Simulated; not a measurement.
# DyPd2Ga2, r2SCAN: a self-consistent calculation at fixed positions

Program: an electronic-structure code (development build), plane waves with its own PAW datasets. The cell is a known structure type with other elements put in, then strained and with its atoms displaced. It was generated, and needn't be a real material.

## Input

Lengths are in Å, energies in eV and positions fractional. Keys for the starting density, mixing and convergence are left out.

```yaml
crystal:
  lattice:
    - [-0.020327, 4.077232, 0.011459]
    - [4.064768, -0.020327, 0.02217]
    - [1.994845, 2.014303, -5.057483]
  atoms:
    - { symbol: Dy, position: [0.000689, 0.035319, 0.041377] }
    - { symbol: Pd, position: [0.788495, 0.307504, 0.49142] }
    - { symbol: Pd, position: [0.209743, 0.747239, 0.506058] }
    - { symbol: Ga, position: [0.38479, 0.392069, 0.22283] }
    - { symbol: Ga, position: [0.675423, 0.650193, 0.737043] }
kpoints:
  mp_grid: { grid: [5, 5, 4], shift: [0.5, 0.0, 0.0] }
magnetization:
  spin_polarized: false
scf:
  occupations: { method: gaussian, width: 0.2428 }
  lower_state_search: standard
hamiltonian:
  pseudopotentials: { kind: paw }
  xc: r2scan
basis:
  ecutwfc: 500
```

## Result

- Free energy: -32167.5687 eV per cell, -6433.5137 eV per atom (its zero depends on the PAW datasets)
- Energy extrapolated to zero smearing: -32167.4034 eV per cell
- Valence electrons: 82
- k-points at the start of the run: 51
- Spin: not polarised

Electrons near each atom are the smooth valence density's integral over a sphere (radii in Å: Dy 1.40, Pd 1.40, Ga 1.40). The spheres may overlap, only waves up to 11 Å⁻¹ are summed, and the values aren't ionic charges.

| Atom | Electrons |
|---|---|
| Dy 1 | 17.88 |
| Pd 2 | 17.75 |
| Pd 3 | 17.84 |
| Ga 4 | 12.59 |
| Ga 5 | 12.99 |

Long-wave Fourier components of the smooth valence density, as its integral over the cell times exp(-iG·r), in electrons:

| h k l | d, Å | Re | Im |
|---|---|---|---|
| 0 0 1 | 5.074 | -13.7 | -4.39 |
| 1 0 0 | 3.791 | 9.02 | 2.30 |
| 0 1 0 | 3.787 | -4.79 | -0.50 |
| 1 0 1 | 3.776 | -8.07 | -2.82 |
| 0 1 1 | 3.759 | 1.31 | -7.28 |
| 1 -1 0 | 2.893 | 7.43 | -2.39 |
| 1 1 1 | 2.864 | 7.32 | -5.80 |
| 0 1 -1 | 2.614 | 27.3 | -3.42 |
| 1 0 -1 | 2.611 | 17.1 | -1.09 |
| 1 0 2 | 2.596 | 21.9 | -5.02 |
| 0 1 2 | 2.586 | 16.6 | -6.06 |
| 0 0 2 | 2.537 | 13.5 | -9.32 |
| 1 -1 1 | 2.517 | 32.8 | 3.39 |
| 1 -1 -1 | 2.509 | 28.2 | 8.55 |

This state isn't known to be the ground state.
